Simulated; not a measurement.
# CaCuO2, r2SCAN: a self-consistent calculation at fixed positions

Program: an electronic-structure code (development build), plane waves with its own PAW datasets. The cell matches entry 1525980 of the Crystallography Open Database, at 1.002 times its volume per atom.

## Input

Lengths are in Å, energies in eV and positions fractional. Keys for the starting density, mixing and convergence are left out.

```yaml
crystal:
  lattice:
    - [3.89960144, 0.0, 0.0]
    - [0.0, 3.89960144, 0.0]
    - [0.0, 0.0, 3.2131435]
  atoms:
    - { symbol: Ca, position: [0.5, 0.5, 0.5] }
    - { symbol: Cu, position: [0.0, 0.0, 0.0] }
    - { symbol: O, position: [0.0, 0.5, 0.0] }
    - { symbol: O, position: [0.5, 0.0, 0.0] }
kpoints:
  mp_grid: { grid: [5, 5, 6], shift: [0.0, 0.0, 0.5] }
magnetization:
  spin_polarized: false
scf:
  occupations: { method: gaussian, width: 0.0524 }
  lower_state_search: "off"
hamiltonian:
  pseudopotentials: { kind: paw }
  xc: r2scan
basis:
  ecutwfc: 500
```

## Result

- Free energy: -9592.8019 eV per cell, -2398.2005 eV per atom (its zero depends on the PAW datasets)
- Energy extrapolated to zero smearing: -9592.8009 eV per cell
- Valence electrons: 41
- k-points at the start of the run: 18
- Spin: not polarised

Electrons near each atom are the smooth valence density's integral over a sphere (radii in Å: Ca 1.40, Cu 1.40, O 0.95). The spheres may overlap, only waves up to 11 Å⁻¹ are summed, and the values aren't ionic charges.

| Atom | Electrons |
|---|---|
| Ca 1 | 8.58 |
| Cu 2 | 19.07 |
| O 3 | 5.71 |
| O 4 | 5.71 |

Long-wave Fourier components of the smooth valence density, as its integral over the cell times exp(-iG·r), in electrons:

| h k l | d, Å | Re | Im |
|---|---|---|---|
| 0 1 0 | 3.900 | 9.09 | 0.00 |
| 1 0 0 | 3.900 | 9.09 | 0.00 |
| 0 0 1 | 3.213 | 18.4 | 0.00 |
| 1 1 0 | 2.757 | 10.6 | 0.00 |
| 1 -1 0 | 2.757 | 10.6 | 0.00 |
| 0 1 1 | 2.480 | 17.8 | 0.00 |
| 0 1 -1 | 2.480 | 17.8 | 0.00 |
| 1 0 1 | 2.480 | 17.8 | 0.00 |
| 1 0 -1 | 2.480 | 17.8 | 0.00 |
| 1 1 1 | 2.092 | 1.57 | 0.00 |
| 1 1 -1 | 2.092 | 1.57 | 0.00 |
| 1 -1 1 | 2.092 | 1.57 | 0.00 |
| 1 -1 -1 | 2.092 | 1.57 | 0.00 |
| 0 2 0 | 1.950 | 20.5 | 0.00 |

This state isn't known to be the ground state.
